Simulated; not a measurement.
# Ta2Al2Ga2, r2SCAN: a self-consistent calculation at fixed positions

Program: an electronic-structure code (development build), plane waves with its own PAW datasets. The cell is a known structure type with other elements put in, at an estimated volume. It was generated, and needn't be a real material.

## Input

Lengths are in Å, energies in eV and positions fractional. Keys for the starting density, mixing and convergence are left out.

```yaml
crystal:
  lattice:
    - [3.565804, 0.0, 0.0]
    - [1.782902, -7.75978, 0.0]
    - [0.0, 0.0, -3.448754]
  atoms:
    - { symbol: Ta, position: [0.41052, 0.17896, 0.75] }
    - { symbol: Ta, position: [0.58948, 0.82104, 0.25] }
    - { symbol: Al, position: [0.19849, 0.60302, 0.75] }
    - { symbol: Al, position: [0.80151, 0.39698, 0.25] }
    - { symbol: Ga, position: [0.9662, 0.0676, 0.25] }
    - { symbol: Ga, position: [0.0338, 0.9324, 0.75] }
kpoints:
  mp_grid: { grid: [5, 3, 5], shift: [0.0, 0.5, 0.0] }
magnetization:
  spin_polarized: false
scf:
  occupations: { method: fermi_dirac, width: 0.0612 }
  lower_state_search: "off"
hamiltonian:
  pseudopotentials: { kind: paw }
  xc: r2scan
basis:
  ecutwfc: 500
```

## Result

- Free energy: -28547.9188 eV per cell, -4757.9865 eV per atom (its zero depends on the PAW datasets)
- Energy extrapolated to zero smearing: -28547.9047 eV per cell
- Valence electrons: 58
- k-points at the start of the run: 24
- Spin: not polarised

Electrons near each atom are the smooth valence density's integral over a sphere (radii in Å: Ta 1.40, Al 1.40, Ga 1.40). The spheres may overlap, only waves up to 11 Å⁻¹ are summed, and the values aren't ionic charges.

| Atom | Electrons |
|---|---|
| Ta 1 | 11.33 |
| Ta 2 | 11.33 |
| Al 3 | 2.03 |
| Al 4 | 2.03 |
| Ga 5 | 13.63 |
| Ga 6 | 13.63 |

Long-wave Fourier components of the smooth valence density, as its integral over the cell times exp(-iG·r), in electrons:

| h k l | d, Å | Re | Im |
|---|---|---|---|
| 0 1 0 | 7.760 | 28.4 | 0.00 |
| 0 2 0 | 3.880 | 3.60 | 0.00 |
| 1 0 0 | 3.475 | 6.71 | 0.00 |
| 1 1 0 | 3.475 | 6.71 | 0.00 |
| 0 1 1 | 3.151 | 4.06 | 0.00 |
| 0 1 -1 | 3.151 | -4.06 | 0.00 |
| 1 2 0 | 2.936 | 15.3 | 0.00 |
| 1 -1 0 | 2.936 | 15.3 | 0.00 |
| 0 3 0 | 2.587 | -5.38 | 0.00 |
| 0 2 1 | 2.578 | -3.89 | 0.00 |
| 0 2 -1 | 2.578 | 3.89 | 0.00 |
| 1 0 1 | 2.448 | 8.71 | 0.00 |
| 1 0 -1 | 2.448 | -8.71 | 0.00 |
| 1 1 1 | 2.448 | -8.71 | 0.00 |

This state isn't known to be the ground state.
